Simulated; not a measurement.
# Cs2HgF4, r2SCAN: a self-consistent calculation at fixed positions

Program: an electronic-structure code (development build), plane waves with its own PAW datasets. The cell is a known structure type with other elements put in, then strained and with its atoms displaced. It was generated, and needn't be a real material.

## Input

Lengths are in Å, energies in eV and positions fractional. Keys for the starting density, mixing and convergence are left out.

```yaml
crystal:
  lattice:
    - [0.007288, 4.707417, 0.013578]
    - [4.731159, 0.007288, -0.010452]
    - [2.385995, 2.335566, -7.565759]
  atoms:
    - { symbol: Cs, position: [0.337354, 0.358332, 0.281637] }
    - { symbol: Cs, position: [0.668168, 0.63806, 0.714022] }
    - { symbol: Hg, position: [0.010824, 0.003968, 0.991722] }
    - { symbol: F, position: [0.156852, 0.139154, 0.712177] }
    - { symbol: F, position: [0.840314, 0.842466, 0.297997] }
    - { symbol: F, position: [0.504271, 0.988226, 0.005764] }
    - { symbol: F, position: [0.000193, 0.50047, 0.000277] }
kpoints:
  mp_grid: { grid: [4, 4, 3], shift: [0.0, 0.5, 0.0] }
magnetization:
  spin_polarized: false
scf:
  occupations: { method: methfessel_paxton, width: 0.0232 }
  lower_state_search: "off"
hamiltonian:
  pseudopotentials: { kind: paw }
  xc: r2scan
basis:
  ecutwfc: 500
```

## Result

- Free energy: -28443.7798 eV per cell, -4063.3971 eV per atom (its zero depends on the PAW datasets)
- Energy extrapolated to zero smearing: -28443.7798 eV per cell
- Valence electrons: 66
- k-points at the start of the run: 24
- Spin: not polarised

Electrons near each atom are the smooth valence density's integral over a sphere (radii in Å: Cs 1.40, Hg 1.40, F 0.96). The spheres may overlap, only waves up to 11 Å⁻¹ are summed, and the values aren't ionic charges.

| Atom | Electrons |
|---|---|
| Cs 1 | 6.67 |
| Cs 2 | 6.67 |
| Hg 3 | 18.40 |
| F 4 | 6.70 |
| F 5 | 6.66 |
| F 6 | 6.69 |
| F 7 | 6.68 |

Long-wave Fourier components of the smooth valence density, as its integral over the cell times exp(-iG·r), in electrons:

| h k l | d, Å | Re | Im |
|---|---|---|---|
| 0 0 1 | 7.567 | 25.3 | 0.71 |
| 0 1 1 | 4.521 | 17.2 | 0.72 |
| 0 1 0 | 4.510 | 16.7 | 0.49 |
| 1 0 0 | 4.502 | 17.4 | -0.73 |
| 1 0 1 | 4.488 | 16.6 | -0.05 |
| 0 0 2 | 3.784 | 8.19 | 1.54 |
| 0 1 2 | 3.459 | 9.67 | 1.46 |
| 1 0 -1 | 3.452 | 9.64 | -2.39 |
| 0 1 -1 | 3.443 | 9.43 | -1.40 |
| 1 0 2 | 3.432 | 9.34 | 1.69 |
| 1 1 1 | 3.342 | 20.7 | -0.12 |
| 1 -1 0 | 3.332 | 20.7 | -0.78 |
| 1 1 0 | 3.058 | -4.68 | -1.66 |
| 1 -1 -1 | 3.057 | -4.58 | -0.69 |

This state isn't known to be the ground state.
